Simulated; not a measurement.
# Cd4Au4Eu4, PBE: a self-consistent calculation at fixed positions

Program: an electronic-structure code (development build), plane waves with its own PAW datasets. The cell is disordered. It was generated, and needn't be a real material.

## Input

Lengths are in Å, energies in eV and positions fractional. Keys for the starting density, mixing and convergence are left out.

```yaml
crystal:
  lattice:
    - [7.066674, 1.104087, 0.060662]
    - [-0.880771, 7.410351, -0.948283]
    - [0.813755, -0.16211, 6.469906]
  atoms:
    - { symbol: Cd, position: [0.170194, 0.90403, 0.83766] }
    - { symbol: Cd, position: [0.448749, 0.676158, 0.548794] }
    - { symbol: Cd, position: [0.883823, 0.908407, 0.190475] }
    - { symbol: Cd, position: [0.109048, 0.174228, 0.584339] }
    - { symbol: Au, position: [0.184976, 0.529338, 0.824406] }
    - { symbol: Au, position: [0.697991, 0.472495, 0.219549] }
    - { symbol: Au, position: [0.46556, 0.292351, 0.473701] }
    - { symbol: Au, position: [0.427272, 0.938816, 0.287262] }
    - { symbol: Eu, position: [0.098117, 0.569728, 0.31821] }
    - { symbol: Eu, position: [0.765769, 0.93387, 0.686915] }
    - { symbol: Eu, position: [0.768525, 0.472008, 0.735359] }
    - { symbol: Eu, position: [0.410504, 0.233463, 0.995209] }
kpoints:
  mp_grid: { grid: [3, 3, 3], shift: [0.5, 0.0, 0.0] }
magnetization:
  spin_polarized: false
scf:
  occupations: { method: gaussian, width: 0.0656 }
  lower_state_search: "off"
hamiltonian:
  pseudopotentials: { kind: paw }
  xc: pbe
basis:
  ecutwfc: 420
```

## Result

- Free energy: -120654.4403 eV per cell, -10054.5367 eV per atom (its zero depends on the PAW datasets)
- Energy extrapolated to zero smearing: -120654.3307 eV per cell
- Valence electrons: 224
- k-points at the start of the run: 14
- Spin: not polarised

Electrons near each atom are the smooth valence density's integral over a sphere (radii in Å: Cd 1.40, Au 1.40, Eu 1.40). The spheres may overlap, only waves up to 11 Å⁻¹ are summed, and the values aren't ionic charges.

| Atom | Electrons |
|---|---|
| Cd 1 | 18.78 |
| Cd 2 | 18.87 |
| Cd 3 | 18.66 |
| Cd 4 | 18.76 |
| Au 5 | 17.83 |
| Au 6 | 17.81 |
| Au 7 | 17.85 |
| Au 8 | 17.72 |
| Eu 9 | 14.71 |
| Eu 10 | 14.73 |
| Eu 11 | 14.73 |
| Eu 12 | 14.73 |

Long-wave Fourier components of the smooth valence density, as its integral over the cell times exp(-iG·r), in electrons:

| h k l | d, Å | Re | Im |
|---|---|---|---|
| 0 1 0 | 7.408 | -4.86 | 5.47 |
| 1 0 0 | 7.082 | -8.98 | -19.1 |
| 0 0 1 | 6.375 | -25.0 | 7.43 |
| 0 1 -1 | 5.298 | 2.28 | 6.77 |
| 1 1 0 | 5.273 | 4.38 | 7.12 |
| 1 0 1 | 5.094 | 35.8 | 18.4 |
| 1 -1 0 | 4.978 | 13.8 | -19.1 |
| 0 1 1 | 4.471 | 10.6 | 1.34 |
| 1 0 -1 | 4.448 | -1.94 | -14.0 |
| 1 -1 1 | 4.396 | -25.1 | -18.7 |
| 1 1 -1 | 4.104 | -10.0 | 7.93 |
| 1 1 1 | 4.024 | 7.86 | 31.6 |
| 0 2 0 | 3.704 | 31.8 | 20.9 |
| 1 -1 -1 | 3.577 | 7.02 | -32.8 |

A later search on this cell and these settings reached a state 1.2 meV per atom lower, so the state above isn't the ground state.
